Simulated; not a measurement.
# Pd2O2K6, a composed functional: a self-consistent calculation at fixed positions

Program: an electronic-structure code (development build), plane waves with its own PAW datasets. The cell is a known structure type with other elements put in, then strained and with its atoms displaced. It was generated, and needn't be a real material.

## Input

Lengths are in Å, energies in eV and positions fractional. Keys for the starting density, mixing and convergence are left out.

```yaml
crystal:
  lattice:
    - [7.559355, -0.024687, 0.007853]
    - [-3.801057, 6.53076, -0.008111]
    - [0.007081, -0.004357, 6.778513]
  atoms:
    - { symbol: Pd, position: [0.652646, 0.324641, 0.228919] }
    - { symbol: Pd, position: [0.353747, 0.667887, 0.75936] }
    - { symbol: O, position: [0.014987, 0.043157, 0.01486] }
    - { symbol: O, position: [0.032135, 0.026934, 0.521185] }
    - { symbol: K, position: [0.129119, 0.306756, 0.265271] }
    - { symbol: K, position: [0.825984, 0.166593, 0.777836] }
    - { symbol: K, position: [0.692274, 0.84052, 0.314191] }
    - { symbol: K, position: [0.86022, 0.725897, 0.755542] }
    - { symbol: K, position: [0.120357, 0.81503, 0.273698] }
    - { symbol: K, position: [0.293812, 0.141661, 0.730193] }
kpoints:
  mp_grid: { grid: [2, 2, 2], shift: [0, 0, 0] }
magnetization:
  spin_polarized: false
scf:
  occupations: { method: fermi_dirac, width: 0.0227 }
hamiltonian:
  pseudopotentials: { kind: paw }
  xc:
    exchange: pbe
    correlation: pbe
    exx: { coeff: 0.105, omega: 0.293 }
basis:
  ecutwfc: 420
```

## Result

The hybrid ran on the mesh above. Its free energy and density were then corrected to a 3×3×3 mesh, by adding the change that a PBE run showed between the two meshes.

- Free energy: -24308.6779 eV per cell, -2430.8678 eV per atom (its zero depends on the PAW datasets)
- Valence electrons: 102
- k-points at the start of the run: 8
- Spin: not polarised

Electrons near each atom are the smooth valence density's integral over a sphere (radii in Å: Pd 1.40, O 0.95, K 1.40). The spheres may overlap, only waves up to 11 Å⁻¹ are summed, and the values aren't ionic charges.

| Atom | Electrons |
|---|---|
| Pd 1 | 17.08 |
| Pd 2 | 17.08 |
| O 3 | 5.49 |
| O 4 | 5.58 |
| K 5 | 7.92 |
| K 6 | 7.85 |
| K 7 | 7.85 |
| K 8 | 7.88 |
| K 9 | 7.85 |
| K 10 | 7.98 |

Long-wave Fourier components of the smooth valence density, as its integral over the cell times exp(-iG·r), in electrons:

| h k l | d, Å | Re | Im |
|---|---|---|---|
| 0 0 1 | 6.779 | -1.05 | 0.94 |
| 1 -1 0 | 6.558 | 8.53 | 1.80 |
| 1 0 0 | 6.521 | 6.94 | 0.23 |
| 0 1 0 | 6.518 | 8.23 | -1.79 |
| 1 -1 1 | 4.719 | -21.1 | 1.72 |
| 1 -1 -1 | 4.707 | 13.4 | -1.80 |
| 1 0 1 | 4.702 | 15.2 | 0.11 |
| 0 1 -1 | 4.701 | 14.1 | -6.78 |
| 1 0 -1 | 4.697 | -17.0 | 4.44 |
| 0 1 1 | 4.695 | -20.1 | -1.76 |
| 2 -1 0 | 3.780 | 26.2 | -4.11 |
| 1 -2 0 | 3.778 | 26.3 | -2.97 |
| 1 1 0 | 3.757 | 26.3 | -1.50 |
| 0 0 2 | 3.389 | -46.3 | 3.56 |

This state isn't known to be the ground state.
